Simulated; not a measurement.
# Mo4Se8Ga, r2SCAN: a self-consistent calculation at fixed positions

Program: an electronic-structure code (development build), plane waves with its own PAW datasets. The cell matches entry 4003982 of the Crystallography Open Database, at 0.999 times its volume per atom.

## Input

Lengths are in Å, energies in eV and positions fractional. Keys for the starting density, mixing and convergence are left out.

```yaml
crystal:
  lattice:
    - [3.607704, 2.082908, 5.814187]
    - [-3.607704, 2.082908, 5.814187]
    - [0.0, -4.165827, 5.814187]
  atoms:
    - { symbol: Mo, position: [0.4011, 0.4011, 0.4011] }
    - { symbol: Mo, position: [0.3971, 0.8055, 0.3971] }
    - { symbol: Mo, position: [0.3971, 0.3971, 0.8055] }
    - { symbol: Mo, position: [0.8055, 0.3971, 0.3971] }
    - { symbol: Se, position: [0.6358, 0.6358, 0.6358] }
    - { symbol: Se, position: [0.6389, 0.09, 0.6389] }
    - { symbol: Se, position: [0.6389, 0.6389, 0.09] }
    - { symbol: Se, position: [0.09, 0.6389, 0.6389] }
    - { symbol: Se, position: [0.1364, 0.1364, 0.1364] }
    - { symbol: Se, position: [0.1379, 0.5903, 0.1379] }
    - { symbol: Se, position: [0.1379, 0.1379, 0.5903] }
    - { symbol: Se, position: [0.5903, 0.1379, 0.1379] }
    - { symbol: Ga, position: [0.0, 0.0, 0.0] }
kpoints:
  mp_grid: { grid: [3, 3, 3], shift: [0.0, 0.0, 0.0] }
magnetization:
  spin_polarized: false
scf:
  occupations: { method: fermi_dirac }
  lower_state_search: "off"
hamiltonian:
  pseudopotentials: { kind: paw }
  xc: r2scan
basis:
  ecutwfc: 500
```

## Result

- Free energy: -67494.7195 eV per cell, -5191.9015 eV per atom (its zero depends on the PAW datasets)
- Energy extrapolated to zero smearing: -67494.6115 eV per cell
- Valence electrons: 197
- k-points at the start of the run: 6
- Spin: not polarised

Electrons near each atom are the smooth valence density's integral over a sphere (radii in Å: Mo 1.40, Se 1.40, Ga 1.40). The spheres may overlap, only waves up to 11 Å⁻¹ are summed, and the values aren't ionic charges.

| Atom | Electrons |
|---|---|
| Mo 1 | 12.80 |
| Mo 2 | 12.81 |
| Mo 3 | 12.81 |
| Mo 4 | 12.81 |
| Se 5 | 15.28 |
| Se 6 | 15.29 |
| Se 7 | 15.29 |
| Se 8 | 15.29 |
| Se 9 | 15.20 |
| Se 10 | 15.18 |
| Se 11 | 15.18 |
| Se 12 | 15.18 |
| Ga 13 | 12.22 |

Long-wave Fourier components of the smooth valence density, as its integral over the cell times exp(-iG·r), in electrons:

| h k l | d, Å | Re | Im |
|---|---|---|---|
| 0 0 1 | 5.883 | -12.7 | -9.82 |
| 0 1 0 | 5.883 | -12.7 | -9.82 |
| 1 0 0 | 5.883 | -12.7 | -9.82 |
| 1 1 1 | 5.814 | -14.1 | 9.78 |
| 1 0 1 | 5.080 | 8.57 | 0.12 |
| 1 1 0 | 5.080 | 8.57 | 0.12 |
| 0 1 1 | 5.080 | 8.57 | 0.12 |
| 0 1 -1 | 3.608 | 15.0 | 0.00 |
| 1 0 -1 | 3.608 | 15.0 | 0.00 |
| 1 -1 0 | 3.608 | 15.0 | 0.00 |
| 1 1 2 | 3.576 | 15.0 | -0.59 |
| 2 1 1 | 3.576 | 15.0 | -0.59 |
| 1 2 1 | 3.576 | 15.0 | -0.59 |
| 1 1 -1 | 3.075 | 15.7 | 10.8 |

This state isn't known to be the ground state.
